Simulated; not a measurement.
# Dy2Sb4Ag2, PBE: a self-consistent calculation at fixed positions

Program: an electronic-structure code (development build), plane waves with its own PAW datasets. The cell is a crystal's, with a point defect. It was generated, and needn't be a real material.

## Input

Lengths are in Å, energies in eV and positions fractional. Keys for the starting density, mixing and convergence are left out.

```yaml
crystal:
  lattice:
    - [4.286515, -0.010269, -0.020621]
    - [-0.010269, 4.276602, 0.006106]
    - [-0.05054, 0.014965, 10.417927]
  atoms:
    - { symbol: Dy, position: [0.148149, 0.245786, 0.246599] }
    - { symbol: Dy, position: [0.682485, 0.734921, 0.742367] }
    - { symbol: Sb, position: [0.187301, 0.257894, 0.83086] }
    - { symbol: Sb, position: [0.697719, 0.762801, 0.21384] }
    - { symbol: Sb, position: [0.71072, 0.221447, 0.959243] }
    - { symbol: Ag, position: [0.19699, 0.695158, 0.008074] }
    - { symbol: Sb, position: [0.739252, 0.244413, 0.482213] }
    - { symbol: Ag, position: [0.216579, 0.740835, 0.456592] }
kpoints:
  mp_grid: { grid: [4, 4, 2], shift: [0.0, 0.0, 0.0] }
magnetization:
  spin_polarized: false
scf:
  occupations: { method: fermi_dirac }
  lower_state_search: "off"
hamiltonian:
  pseudopotentials: { kind: paw }
  xc: pbe
basis:
  ecutwfc: 420
```

## Result

- Free energy: -62323.3176 eV per cell, -7790.4147 eV per atom (its zero depends on the PAW datasets)
- Energy extrapolated to zero smearing: -62322.5486 eV per cell
- Valence electrons: 138
- k-points at the start of the run: 20
- Spin: not polarised

Electrons near each atom are the smooth valence density's integral over a sphere (radii in Å: Dy 1.40, Sb 1.40, Ag 1.40). The spheres may overlap, only waves up to 11 Å⁻¹ are summed, and the values aren't ionic charges.

| Atom | Electrons |
|---|---|
| Dy 1 | 18.02 |
| Dy 2 | 17.95 |
| Sb 3 | 13.53 |
| Sb 4 | 13.20 |
| Sb 5 | 13.45 |
| Ag 6 | 18.18 |
| Sb 7 | 13.05 |
| Ag 8 | 18.02 |

Long-wave Fourier components of the smooth valence density, as the integral over the cell of the density times exp(-iG·r), in electrons:

| h k l | d, Å | Re | Im |
|---|---|---|---|
| 0 0 1 | 10.418 | 9.82 | -5.34 |
| 0 0 2 | 5.209 | 2.11 | 18.3 |
| 1 0 0 | 4.286 | 8.31 | -5.36 |
| 0 1 0 | 4.277 | -4.39 | 7.33 |
| 1 0 -1 | 3.977 | 14.7 | 5.77 |
| 0 1 1 | 3.960 | -6.39 | -5.81 |
| 0 1 -1 | 3.952 | 0.99 | -1.41 |
| 1 0 1 | 3.950 | -11.2 | -13.7 |
| 0 0 3 | 3.473 | -13.2 | -1.16 |
| 1 0 -2 | 3.325 | -8.73 | -15.9 |
| 0 1 2 | 3.310 | 11.1 | 3.50 |
| 0 1 -2 | 3.301 | -16.9 | 2.81 |
| 1 0 2 | 3.294 | 13.4 | -7.01 |
| 1 -1 0 | 3.035 | -4.42 | 16.2 |

This state isn't known to be the ground state. Spin polarisation was switched off, and a magnetic state may lie much lower.
